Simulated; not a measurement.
# Ni2S2Fe2O2, PBE with spin-orbit coupling: a self-consistent calculation at fixed positions

Program: an electronic-structure code (development build), plane waves with its own PAW datasets. The cell is a known structure type with other elements put in, at an estimated volume. It was generated, and needn't be a real material.

## Input

Lengths are in Å, energies in eV and positions fractional. Keys for the starting density, mixing and convergence are left out.

```yaml
crystal:
  lattice:
    - [3.78026618, 0.0, 0.0]
    - [0.0, 3.78026618, 0.0]
    - [0.0, 0.0, 8.55082546]
  atoms:
    - { symbol: Ni, position: [0.75, 0.25, 0.5], spin: 2, spin_axis: [1.0, 0.0, 0.0] }
    - { symbol: Ni, position: [0.25, 0.75, 0.5], spin: 2, spin_axis: [1.0, 0.0, 0.0] }
    - { symbol: S, position: [0.25, 0.25, 0.3442] }
    - { symbol: S, position: [0.75, 0.75, 0.6558] }
    - { symbol: Fe, position: [0.25, 0.75, 0.0], spin: 4, spin_axis: [1.0, 0.0, 0.0] }
    - { symbol: Fe, position: [0.75, 0.25, 0.0], spin: 4, spin_axis: [1.0, 0.0, 0.0] }
    - { symbol: O, position: [0.25, 0.25, 0.9256] }
    - { symbol: O, position: [0.75, 0.75, 0.0744] }
kpoints:
  mp_grid: { grid: [5, 5, 2], shift: [0.0, 0.0, 0.5] }
magnetization:
  noncollinear: true
  spin_orbit: true
scf:
  occupations: { method: fermi_dirac }
hamiltonian:
  pseudopotentials: { kind: paw_fr }
  xc: pbe
basis:
  ecutwfc: 420
```

## Result

- Free energy: -23579.3656 eV per cell, -2947.4207 eV per atom (its zero depends on the PAW datasets)
- Energy extrapolated to zero smearing: -23579.2331 eV per cell
- Valence electrons: 92
- k-points at the start of the run: 9
- Spin: spinor wavefunctions
- Total spin moment of the cell: about (6.9, 0.0, 0.0) μB

Electrons near each atom are the smooth valence density's integral over a sphere (radii in Å: Ni 1.38, S 1.32, Fe 1.40, O 0.95). The spheres may overlap, only waves up to 11 Å⁻¹ are summed, and the values aren't ionic charges. The spin moments are the program's own, under a smooth weight round each atom that overlaps its neighbours', so an atom can show some of a neighbour's spin and they needn't add up to the total.

| Atom | Electrons | Spin moment (x, y, z), μB |
|---|---|---|
| Ni 1 | 17.80 | -0.45, 0.00, 0.00 |
| Ni 2 | 17.80 | -0.45, 0.00, 0.00 |
| S 3 | 5.34 | -0.09, 0.00, 0.00 |
| S 4 | 5.34 | -0.09, 0.00, 0.00 |
| Fe 5 | 15.78 | 3.46, 0.00, 0.00 |
| Fe 6 | 15.78 | 3.46, 0.00, 0.00 |
| O 7 | 5.70 | 0.86, 0.00, 0.00 |
| O 8 | 5.70 | 0.86, 0.00, 0.00 |

Long-wave Fourier components of the smooth valence density, as its integral over the cell times exp(-iG·r), in electrons:

| h k l | d, Å | Re | Im |
|---|---|---|---|
| 0 0 1 | 8.551 | 0.06 | 0.00 |
| 0 0 2 | 4.275 | 60.3 | 0.00 |
| 0 1 1 | 3.458 | -0.86 | 0.00 |
| 0 1 -1 | 3.458 | 0.86 | 0.00 |
| 1 0 1 | 3.458 | -0.86 | 0.00 |
| 1 0 -1 | 3.458 | 0.86 | 0.00 |
| 0 0 3 | 2.850 | 1.64 | 0.00 |
| 0 1 2 | 2.832 | 11.2 | 0.00 |
| 0 1 -2 | 2.832 | -11.2 | 0.00 |
| 1 0 2 | 2.832 | 11.2 | 0.00 |
| 1 0 -2 | 2.832 | -11.2 | 0.00 |
| 1 1 0 | 2.673 | 34.2 | 0.00 |
| 1 -1 0 | 2.673 | -34.2 | 0.00 |
| 1 1 1 | 2.551 | -9.43 | 0.00 |

This state isn't known to be the ground state.
